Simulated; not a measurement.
# Li2Zn2P2, PBE: a self-consistent calculation at fixed positions

Program: an electronic-structure code (development build), plane waves with its own PAW datasets. The cell is strained, with displaced atoms. It was generated, and needn't be a real material.

## Input

Lengths are in Å, energies in eV and positions fractional. Keys for the starting density, mixing and convergence are left out.

```yaml
crystal:
  lattice:
    - [-2.775638, 5.455602, 2.803414]
    - [2.804426, 0.031694, 2.768815]
    - [2.87738, 2.799303, -0.041261]
  atoms:
    - { symbol: Li, position: [0.389825, 0.131991, 0.710425] }
    - { symbol: Li, position: [0.884632, 0.631392, 0.760809] }
    - { symbol: Zn, position: [0.169612, 0.347787, 0.211973] }
    - { symbol: Zn, position: [0.616094, 0.851058, 0.23136] }
    - { symbol: P, position: [0.02188, 0.013187, 0.943528] }
    - { symbol: P, position: [0.512386, 0.525735, 0.020631] }
kpoints:
  mp_grid: { grid: [3, 5, 6], shift: [0.5, 0.5, 0.5] }
magnetization:
  spin_polarized: true
scf:
  occupations: { method: fermi_dirac, width: 0.0134 }
hamiltonian:
  pseudopotentials: { kind: paw }
  xc: pbe
basis:
  ecutwfc: 420
```

## Result

- Free energy: -8561.0870 eV per cell, -1426.8478 eV per atom (its zero depends on the PAW datasets)
- Energy extrapolated to zero smearing: -8561.0870 eV per cell
- Valence electrons: 40
- k-points at the start of the run: 45
- Spin: collinear, with every site's spin moment under 0.01 μB

Electrons near each atom are the smooth valence density's integral over a sphere (radii in Å: Li 1.40, Zn 1.40, P 1.39). The spheres may overlap, only waves up to 11 Å⁻¹ are summed, and the values aren't ionic charges.

| Atom | Electrons |
|---|---|
| Li 1 | 3.34 |
| Li 2 | 3.12 |
| Zn 3 | 11.56 |
| Zn 4 | 11.58 |
| P 5 | 4.69 |
| P 6 | 5.05 |

Long-wave Fourier components of the smooth valence density, as the integral over the cell of the density times exp(-iG·r), in electrons:

| h k l | d, Å | Re | Im |
|---|---|---|---|
| 1 0 0 | 6.412 | -2.87 | -2.48 |
| 0 1 1 | 3.411 | -1.02 | 0.66 |
| 1 0 1 | 3.377 | -1.05 | 2.68 |
| 0 1 0 | 3.352 | 0.14 | 0.05 |
| 0 0 1 | 3.293 | 7.08 | -13.0 |
| 1 1 1 | 3.229 | 0.12 | 12.6 |
| 2 0 0 | 3.206 | 1.05 | -13.1 |
| 1 -1 0 | 3.181 | 8.60 | 12.7 |
| 1 -1 -1 | 2.832 | -14.7 | 7.08 |
| 1 1 0 | 2.798 | -16.5 | -1.09 |
| 2 0 1 | 2.755 | -16.0 | 0.62 |
| 1 0 -1 | 2.622 | 2.01 | -3.46 |
| 2 1 1 | 2.544 | 2.86 | -2.22 |
| 2 -1 0 | 2.521 | 2.02 | -4.94 |

This state isn't known to be the ground state.
